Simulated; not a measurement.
# Se2Au3CsFe3As3Mn3, a composed functional +U: a self-consistent calculation at fixed positions

Program: an electronic-structure code (development build), plane waves with its own PAW datasets. The cell is a stack of two films. It was generated, and needn't be a real material.

## Input

Lengths are in Å, energies in eV and positions fractional. Keys for the starting density, mixing and convergence are left out.

```yaml
crystal:
  lattice:
    - [6.075406, 0.030519, -0.073325]
    - [-3.011273, 5.281842, 0.141241]
    - [-0.106671, 0.175674, 9.010836]
  atoms:
    - { symbol: Se, position: [0.033235, 0.332352, 0.069391] }
    - { symbol: Se, position: [0.707573, 0.66479, 0.315586] }
    - { symbol: Au, position: [0.883979, 0.99829, 0.473621] }
    - { symbol: Au, position: [0.3502, 0.47942, 0.487795] }
    - { symbol: Au, position: [0.851379, 0.491686, 0.473325] }
    - { symbol: Cs, position: [0.357486, 0.986632, 0.196632] }
    - { symbol: Fe, position: [0.3724, 0.960032, 0.882006] }
    - { symbol: Fe, position: [0.850512, 0.706896, 0.875136] }
    - { symbol: Fe, position: [0.120406, 0.220675, 0.878003] }
    - { symbol: As, position: [0.454933, 0.63161, 0.882793] }
    - { symbol: As, position: [0.76958, 0.291995, 0.87449] }
    - { symbol: As, position: [0.113037, 0.975377, 0.686411] }
    - { symbol: Mn, position: [0.707274, 0.966247, 0.688186] }
    - { symbol: Mn, position: [0.536922, 0.377112, 0.69003] }
    - { symbol: Mn, position: [0.123224, 0.562982, 0.676835] }
kpoints:
  mp_grid: { grid: [4, 4, 2], shift: [0.5, 0.5, 0.5] }
magnetization:
  spin_polarized: false
scf:
  occupations: { method: fermi_dirac }
  lower_state_search: "off"
hamiltonian:
  pseudopotentials: { kind: paw }
  xc:
    exchange: { pbe: { weight: 1.0, kappa: 1.179, mu: 0.2007 } }
    correlation: lda
  hubbard:
    projectors: all-electron-ortho-atomic
    sites: [{ species: Fe, l: d, u_eff: 5.52 }]
basis:
  ecutwfc: 420
```

## Result

- Free energy: -96294.5139 eV per cell, -6419.6343 eV per atom (its zero depends on the PAW datasets)
- Energy extrapolated to zero smearing: -96294.2344 eV per cell
- Valence electrons: 236
- k-points at the start of the run: 16
- Spin: not polarised

Electrons near each atom are the smooth valence density's integral over a sphere (radii in Å: Se 1.40, Au 1.40, Cs 1.40, Fe 1.40, As 1.40, Mn 1.40). The spheres may overlap, only waves up to 11 Å⁻¹ are summed, and the values aren't ionic charges.

| Atom | Electrons |
|---|---|
| Se 1 | 15.47 |
| Se 2 | 15.75 |
| Au 3 | 18.30 |
| Au 4 | 18.10 |
| Au 5 | 18.31 |
| Cs 6 | 6.76 |
| Fe 7 | 16.02 |
| Fe 8 | 16.00 |
| Fe 9 | 16.50 |
| As 10 | 14.55 |
| As 11 | 14.74 |
| As 12 | 14.67 |
| Mn 13 | 14.91 |
| Mn 14 | 14.80 |
| Mn 15 | 14.72 |

Eigenvalues of the Hubbard occupation matrices (for one spin):

- Fe 7 3d: 0.11 0.66 0.89 0.94 0.96
- Fe 8 3d: 0.11 0.61 0.92 0.92 0.96
- Fe 9 3d: 0.16 0.70 0.83 0.92 0.95

Long-wave Fourier components of the smooth valence density, as its integral over the cell times exp(-iG·r), in electrons:

| h k l | d, Å | Re | Im |
|---|---|---|---|
| 0 0 1 | 9.004 | -11.7 | 69.0 |
| 0 1 0 | 5.294 | -19.5 | -1.46 |
| 1 0 0 | 5.293 | 19.2 | 15.3 |
| 1 -1 0 | 5.244 | 21.5 | 11.7 |
| 0 1 1 | 4.644 | 18.7 | -3.37 |
| 1 -1 -1 | 4.613 | -24.0 | 7.33 |
| 1 0 -1 | 4.566 | -12.7 | -17.2 |
| 1 0 1 | 4.560 | 7.01 | -17.9 |
| 0 0 2 | 4.502 | 7.35 | 37.7 |
| 0 1 -1 | 4.487 | 7.65 | -21.6 |
| 1 -1 1 | 4.454 | -18.7 | -1.25 |
| 0 1 2 | 3.498 | -32.6 | -20.6 |
| 1 -1 -2 | 3.486 | -7.94 | 7.30 |
| 1 0 -2 | 3.432 | 37.3 | 8.62 |

This state isn't known to be the ground state.
